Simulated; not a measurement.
# Se4Cu2O10, r2SCAN: a self-consistent calculation at fixed positions

Program: an electronic-structure code (development build), plane waves with its own PAW datasets. The cell is strained, with displaced atoms. It was generated, and needn't be a real material.

## Input

Lengths are in Å, energies in eV and positions fractional. Keys for the starting density, mixing and convergence are left out.

```yaml
crystal:
  lattice:
    - [0.031147, 4.762843, -0.025157]
    - [6.066858, -2.341809, 0.048784]
    - [2.890776, 0.057399, -7.265114]
  atoms:
    - { symbol: Se, position: [0.204284, 0.280371, 0.172365] }
    - { symbol: Se, position: [0.927383, 0.713047, 0.334271] }
    - { symbol: Se, position: [0.795588, 0.718779, 0.827853] }
    - { symbol: Se, position: [0.077153, 0.286624, 0.665907] }
    - { symbol: Cu, position: [0.499267, 0.992286, 0.49959] }
    - { symbol: Cu, position: [0.503203, 0.999891, 0.996329] }
    - { symbol: O, position: [0.885776, 0.994428, 0.249832] }
    - { symbol: O, position: [0.118851, 0.997852, 0.747389] }
    - { symbol: O, position: [0.399573, 0.254956, 0.34142] }
    - { symbol: O, position: [0.145892, 0.749654, 0.160807] }
    - { symbol: O, position: [0.596954, 0.749898, 0.659235] }
    - { symbol: O, position: [0.849508, 0.249202, 0.840468] }
    - { symbol: O, position: [0.402607, 0.252909, 0.013636] }
    - { symbol: O, position: [0.142895, 0.74815, 0.48547] }
    - { symbol: O, position: [0.592081, 0.742907, 0.991463] }
    - { symbol: O, position: [0.852758, 0.251093, 0.513604] }
kpoints:
  mp_grid: { grid: [4, 3, 3], shift: [0.0, 0.5, 0.0] }
magnetization:
  spin_polarized: false
scf:
  occupations: { method: fermi_dirac }
  lower_state_search: "off"
hamiltonian:
  pseudopotentials: { kind: paw }
  xc: r2scan
total_charge: 1
basis:
  ecutwfc: 500
```

## Result

- Free energy: -40853.3308 eV per cell, -2553.3332 eV per atom (its zero depends on the PAW datasets)
- Energy extrapolated to zero smearing: -40853.2709 eV per cell
- Valence electrons: 161
- k-points at the start of the run: 19
- Spin: not polarised

Electrons near each atom are the smooth valence density's integral over a sphere (radii in Å: Se 1.40, Cu 1.40, O 0.95). The spheres may overlap, only waves up to 11 Å⁻¹ are summed, and the values aren't ionic charges.

| Atom | Electrons |
|---|---|
| Se 1 | 16.82 |
| Se 2 | 17.20 |
| Se 3 | 16.70 |
| Se 4 | 16.81 |
| Cu 5 | 18.99 |
| Cu 6 | 19.08 |
| O 7 | 5.77 |
| O 8 | 5.75 |
| O 9 | 5.83 |
| O 10 | 5.88 |
| O 11 | 5.85 |
| O 12 | 5.85 |
| O 13 | 5.83 |
| O 14 | 5.90 |
| O 15 | 5.80 |
| O 16 | 5.84 |

Long-wave Fourier components of the smooth valence density, as its integral over the cell times exp(-iG·r), in electrons:

| h k l | d, Å | Re | Im |
|---|---|---|---|
| 0 0 1 | 7.282 | -1.17 | 0.12 |
| 0 1 0 | 5.665 | 33.2 | 1.09 |
| 0 1 1 | 5.558 | 0.14 | -0.34 |
| 1 0 0 | 4.403 | 0.41 | -0.23 |
| 1 -1 0 | 4.377 | -0.65 | 0.61 |
| 1 0 1 | 4.049 | -32.1 | -0.14 |
| 1 -1 -1 | 3.989 | 30.4 | 0.35 |
| 0 1 -1 | 3.844 | 0.70 | -1.22 |
| 0 1 2 | 3.745 | 1.79 | 0.92 |
| 0 0 2 | 3.641 | 7.79 | 0.44 |
| 1 -1 1 | 3.552 | -3.24 | -0.83 |
| 1 0 -1 | 3.538 | 2.53 | 1.14 |
| 1 1 1 | 3.085 | 22.0 | 0.44 |
| 1 -2 -1 | 3.041 | -21.9 | -0.78 |

This state isn't known to be the ground state.
